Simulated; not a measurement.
# Mn2Li4Bi6, PBEsol: a self-consistent calculation at fixed positions

Program: an electronic-structure code (development build), plane waves with its own PAW datasets. The cell is a known structure type with other elements put in, at an estimated volume. It was generated, and needn't be a real material.

## Input

Lengths are in Å, energies in eV and positions fractional. Keys for the starting density, mixing and convergence are left out.

```yaml
crystal:
  lattice:
    - [3.22871901, 5.58634681, 0.0]
    - [3.22871901, -5.58634681, 0.0]
    - [2.18264715, 0.0, -6.20728108]
  atoms:
    - { symbol: Mn, position: [0.1663, 0.8337, 0.0], spin: 4.5 }
    - { symbol: Mn, position: [0.8337, 0.1663, 0.0], spin: 4.5 }
    - { symbol: Li, position: [0.5, 0.5, 0.0], spin: 0.0 }
    - { symbol: Li, position: [0.0, 0.0, 0.5], spin: 0.0 }
    - { symbol: Li, position: [0.656, 0.344, 0.5], spin: 0.0 }
    - { symbol: Li, position: [0.344, 0.656, 0.5], spin: 0.0 }
    - { symbol: Bi, position: [0.2178, 0.2178, 0.7747], spin: 0.0 }
    - { symbol: Bi, position: [0.7822, 0.7822, 0.2253], spin: 0.0 }
    - { symbol: Bi, position: [0.5757, 0.9317, 0.7763], spin: 0.0 }
    - { symbol: Bi, position: [0.0683, 0.4243, 0.2237], spin: 0.0 }
    - { symbol: Bi, position: [0.4243, 0.0683, 0.2237], spin: 0.0 }
    - { symbol: Bi, position: [0.9317, 0.5757, 0.7763], spin: 0.0 }
kpoints:
  mp_grid: { grid: [4, 4, 3], shift: [0.5, 0.5, 0.5] }
magnetization:
  spin_polarized: true
scf:
  occupations: { method: fermi_dirac, width: 0.0549 }
hamiltonian:
  pseudopotentials: { kind: paw }
  xc: pbesol
basis:
  ecutwfc: 420
```

## Result

- Free energy: -81998.5618 eV per cell, -6833.2135 eV per atom (its zero depends on the PAW datasets)
- Energy extrapolated to zero smearing: -81998.5322 eV per cell
- Valence electrons: 132
- k-points at the start of the run: 16
- Spin: collinear
- Total spin moment of the cell: about 4.6 μB

Electrons near each atom are the smooth valence density's integral over a sphere (radii in Å: Mn 1.40, Li 1.40, Bi 1.40). The spheres may overlap, only waves up to 11 Å⁻¹ are summed, and the values aren't ionic charges. The spin moments are the program's own, from other spheres that don't overlap.

| Atom | Electrons | Spin moment, μB |
|---|---|---|
| Mn 1 | 15.18 | 2.28 |
| Mn 2 | 15.18 | 2.28 |
| Li 3 | 3.12 | 0.02 |
| Li 4 | 2.97 | 0.01 |
| Li 5 | 2.94 | 0.01 |
| Li 6 | 2.94 | 0.01 |
| Bi 7 | 13.14 | -0.01 |
| Bi 8 | 13.14 | -0.01 |
| Bi 9 | 13.11 | -0.02 |
| Bi 10 | 13.11 | -0.02 |
| Bi 11 | 13.11 | -0.02 |
| Bi 12 | 13.11 | -0.02 |

Long-wave Fourier components of the smooth valence density, as its integral over the cell times exp(-iG·r), in electrons:

| h k l | d, Å | Re | Im |
|---|---|---|---|
| 0 0 1 | 6.207 | 34.4 | 0.00 |
| 1 -1 0 | 5.586 | -15.9 | 0.00 |
| 0 1 0 | 5.348 | 15.8 | 0.00 |
| 1 0 0 | 5.348 | 15.8 | 0.00 |
| 0 1 1 | 4.802 | 14.0 | 0.00 |
| 1 0 1 | 4.802 | 14.0 | 0.00 |
| 1 -1 1 | 4.152 | -11.5 | 0.00 |
| 1 -1 -1 | 4.152 | -11.5 | 0.00 |
| 0 1 -1 | 3.570 | 8.38 | 0.00 |
| 1 0 -1 | 3.570 | 8.38 | 0.00 |
| 1 1 1 | 3.184 | 15.0 | 0.00 |
| 1 -2 0 | 3.178 | -15.4 | 0.00 |
| 2 -1 0 | 3.178 | -15.4 | 0.00 |
| 0 1 2 | 3.106 | 5.44 | 0.00 |

This state isn't known to be the ground state.
